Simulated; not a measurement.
# HSiCoEu, PBE: a self-consistent calculation at fixed positions

Program: an electronic-structure code (development build), plane waves with its own PAW datasets. The cell is a known structure type with other elements put in, at an estimated volume. It was generated, and needn't be a real material.

## Input

Lengths are in Å, energies in eV and positions fractional. Keys for the starting density, mixing and convergence are left out.

```yaml
crystal:
  lattice:
    - [4.12920292, 0.0, 0.0]
    - [-2.06460196, 3.57599867, 0.0]
    - [0.0, 0.0, 4.80715963]
  atoms:
    - { symbol: H, position: [0.6667, 0.3333, 0.925], spin: 0.0 }
    - { symbol: Si, position: [0.3333, 0.6667, 0.4337], spin: 0.0 }
    - { symbol: Co, position: [0.6667, 0.3333, 0.5568], spin: 3.0 }
    - { symbol: Eu, position: [0.0, 0.0, 0.0], spin: -7.0 }
kpoints:
  mp_grid: { grid: [5, 5, 4], shift: [0.0, 0.0, 0.0] }
magnetization:
  spin_polarized: true
scf:
  occupations: { method: fermi_dirac }
hamiltonian:
  pseudopotentials: { kind: paw }
  xc: pbe
basis:
  ecutwfc: 420
```

## Result

- Free energy: -14545.5736 eV per cell, -3636.3934 eV per atom (its zero depends on the PAW datasets)
- Energy extrapolated to zero smearing: -14545.5004 eV per cell
- Valence electrons: 39
- k-points at the start of the run: 33
- Spin: collinear
- Total spin moment of the cell: about -7.0 μB

Electrons near each atom are the smooth valence density's integral over a sphere (radii in Å: H 0.66, Si 1.40, Co 1.39, Eu 1.40). The spheres may overlap, only waves up to 11 Å⁻¹ are summed, and the values aren't ionic charges. The spin moments are the program's own, from other spheres that don't overlap.

| Atom | Electrons | Spin moment, μB |
|---|---|---|
| H 1 | 0.65 | 0.01 |
| Si 2 | 3.23 | 0.01 |
| Co 3 | 16.56 | -0.16 |
| Eu 4 | 14.76 | -6.43 |

Long-wave Fourier components of the smooth valence density, as its integral over the cell times exp(-iG·r), in electrons:

| h k l | d, Å | Re | Im |
|---|---|---|---|
| 0 0 1 | 4.807 | -2.42 | 4.61 |
| 0 1 0 | 3.576 | 3.09 | -11.1 |
| 1 0 0 | 3.576 | 3.09 | 11.1 |
| 1 -1 0 | 3.576 | 3.08 | -11.1 |
| 0 1 1 | 2.869 | 19.5 | 6.59 |
| 0 1 -1 | 2.869 | 10.8 | 10.8 |
| 1 0 1 | 2.869 | 10.8 | -10.8 |
| 1 0 -1 | 2.869 | 19.5 | -6.59 |
| 1 -1 1 | 2.869 | 19.5 | 6.59 |
| 1 -1 -1 | 2.869 | 10.8 | 10.8 |
| 0 0 2 | 2.404 | 16.6 | -6.43 |
| 1 1 0 | 2.065 | 16.6 | 0.00 |
| 1 -2 0 | 2.065 | 16.6 | -0.01 |
| 2 -1 0 | 2.065 | 16.6 | -0.01 |

This state isn't known to be the ground state.
